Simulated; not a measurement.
# Pb2W2O8, r2SCAN with spin-orbit coupling: a self-consistent calculation at fixed positions

Program: an electronic-structure code (development build), plane waves with its own PAW datasets. The cell matches entry 9009811 of the Crystallography Open Database, at 0.979 times its volume per atom.

## Input

Lengths are in Å, energies in eV and positions fractional. Keys for the starting density, mixing and convergence are left out.

```yaml
crystal:
  lattice:
    - [0.0, 5.432004, 0.0]
    - [5.432004, 0.0, 0.0]
    - [2.716002, 2.716002, -5.990021]
  atoms:
    - { symbol: Pb, position: [0.875, 0.625, 0.75] }
    - { symbol: Pb, position: [0.125, 0.375, 0.25] }
    - { symbol: W, position: [0.375, 0.125, 0.75] }
    - { symbol: W, position: [0.625, 0.875, 0.25] }
    - { symbol: O, position: [0.1552, 0.2747, 0.914] }
    - { symbol: O, position: [0.7747, 0.9308, 0.414] }
    - { symbol: O, position: [0.4308, 0.8113, 0.914] }
    - { symbol: O, position: [0.3113, 0.6552, 0.414] }
    - { symbol: O, position: [0.8448, 0.7253, 0.086] }
    - { symbol: O, position: [0.2253, 0.0692, 0.586] }
    - { symbol: O, position: [0.5692, 0.1887, 0.086] }
    - { symbol: O, position: [0.6887, 0.3448, 0.586] }
kpoints:
  mp_grid: { grid: [4, 4, 3], shift: [0.5, 0.5, 0.5] }
magnetization:
  noncollinear: true
  spin_orbit: true
scf:
  occupations: { method: fermi_dirac }
hamiltonian:
  pseudopotentials: { kind: paw_fr }
  xc: r2scan
basis:
  ecutwfc: 500
```

## Result

- Free energy: -49072.9126 eV per cell, -4089.4094 eV per atom (its zero depends on the PAW datasets)
- Energy extrapolated to zero smearing: -49072.9126 eV per cell
- Valence electrons: 104
- k-points at the start of the run: 24
- Spin: spinor wavefunctions, with every site's spin moment under 0.01 μB

Electrons near each atom are the smooth valence density's integral over a sphere (radii in Å: Pb 1.40, W 1.40, O 0.95). The spheres may overlap, only waves up to 11 Å⁻¹ are summed, and the values aren't ionic charges.

| Atom | Electrons |
|---|---|
| Pb 1 | 11.75 |
| Pb 2 | 11.75 |
| W 3 | 14.25 |
| W 4 | 14.25 |
| O 5 | 5.81 |
| O 6 | 5.81 |
| O 7 | 5.81 |
| O 8 | 5.81 |
| O 9 | 5.81 |
| O 10 | 5.81 |
| O 11 | 5.81 |
| O 12 | 5.81 |

Long-wave Fourier components of the smooth valence density, as its integral over the cell times exp(-iG·r), in electrons:

| h k l | d, Å | Re | Im |
|---|---|---|---|
| 0 1 0 | 4.947 | 5.97 | 0.00 |
| 0 1 1 | 4.947 | 5.97 | 0.00 |
| 1 0 0 | 4.947 | -5.97 | 0.00 |
| 1 0 1 | 4.947 | 5.97 | 0.00 |
| 1 1 0 | 3.233 | -32.8 | 0.00 |
| 1 1 2 | 3.233 | 32.8 | 0.00 |
| 1 -1 1 | 3.233 | 32.8 | 0.00 |
| 1 -1 -1 | 3.233 | -32.8 | 0.00 |
| 0 1 2 | 3.217 | -6.94 | 0.00 |
| 0 1 -1 | 3.217 | -6.94 | 0.00 |
| 1 0 2 | 3.217 | 6.94 | 0.00 |
| 1 0 -1 | 3.217 | -6.94 | 0.00 |
| 0 0 2 | 2.995 | -12.3 | 0.00 |
| 0 2 1 | 2.716 | 7.20 | 0.00 |

This state isn't known to be the ground state.
